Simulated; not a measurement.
# Hg2Se2, PBE: a self-consistent calculation at fixed positions

Program: an electronic-structure code (development build), plane waves with its own PAW datasets. The cell is strained, with displaced atoms. It was generated, and needn't be a real material.

## Input

Lengths are in Å, energies in eV and positions fractional. Keys for the starting density, mixing and convergence are left out.

```yaml
crystal:
  lattice:
    - [-3.156946, 6.028744, 3.027271]
    - [3.091455, -0.043808, 3.049397]
    - [3.12306, 3.035135, -0.075413]
  atoms:
    - { symbol: Hg, position: [0.97556, 0.993187, 0.99537] }
    - { symbol: Hg, position: [0.516154, 0.505966, 0.957915] }
    - { symbol: Se, position: [0.140569, 0.399594, 0.233535] }
    - { symbol: Se, position: [0.621219, 0.873265, 0.23615] }
kpoints:
  mp_grid: { grid: [3, 5, 5], shift: [0.5, 0.5, 0.5] }
magnetization:
  spin_polarized: false
scf:
  occupations: { method: fermi_dirac }
  lower_state_search: "off"
hamiltonian:
  pseudopotentials: { kind: paw }
  xc: pbe
basis:
  ecutwfc: 420
```

## Result

- Free energy: -38565.7083 eV per cell, -9641.4271 eV per atom (its zero depends on the PAW datasets)
- Energy extrapolated to zero smearing: -38565.7061 eV per cell
- Valence electrons: 72
- k-points at the start of the run: 38
- Spin: not polarised

Electrons near each atom are the smooth valence density's integral over a sphere (radii in Å: Hg 1.40, Se 1.40). The spheres may overlap, only waves up to 11 Å⁻¹ are summed, and the values aren't ionic charges.

| Atom | Electrons |
|---|---|
| Hg 1 | 18.55 |
| Hg 2 | 18.62 |
| Se 3 | 14.94 |
| Se 4 | 15.10 |

Long-wave Fourier components of the smooth valence density, as its integral over the cell times exp(-iG·r), in electrons:

| h k l | d, Å | Re | Im |
|---|---|---|---|
| 1 0 0 | 7.093 | -1.38 | 3.33 |
| 0 1 0 | 3.723 | -1.34 | 2.69 |
| 0 1 1 | 3.720 | 1.59 | -0.90 |
| 1 0 1 | 3.709 | -1.01 | 1.13 |
| 0 0 1 | 3.614 | 30.3 | -19.9 |
| 1 -1 0 | 3.566 | 27.3 | 24.6 |
| 2 0 0 | 3.546 | 25.5 | -22.3 |
| 1 1 1 | 3.497 | 27.8 | 28.4 |
| 1 -1 -1 | 3.123 | 2.80 | -1.75 |
| 1 1 0 | 3.080 | 3.40 | 3.10 |
| 2 0 1 | 3.035 | 2.74 | 4.48 |
| 1 0 -1 | 2.884 | 1.57 | 4.69 |
| 2 -1 0 | 2.829 | 0.30 | 4.51 |
| 2 1 1 | 2.763 | 1.81 | 1.07 |

This state isn't known to be the ground state.
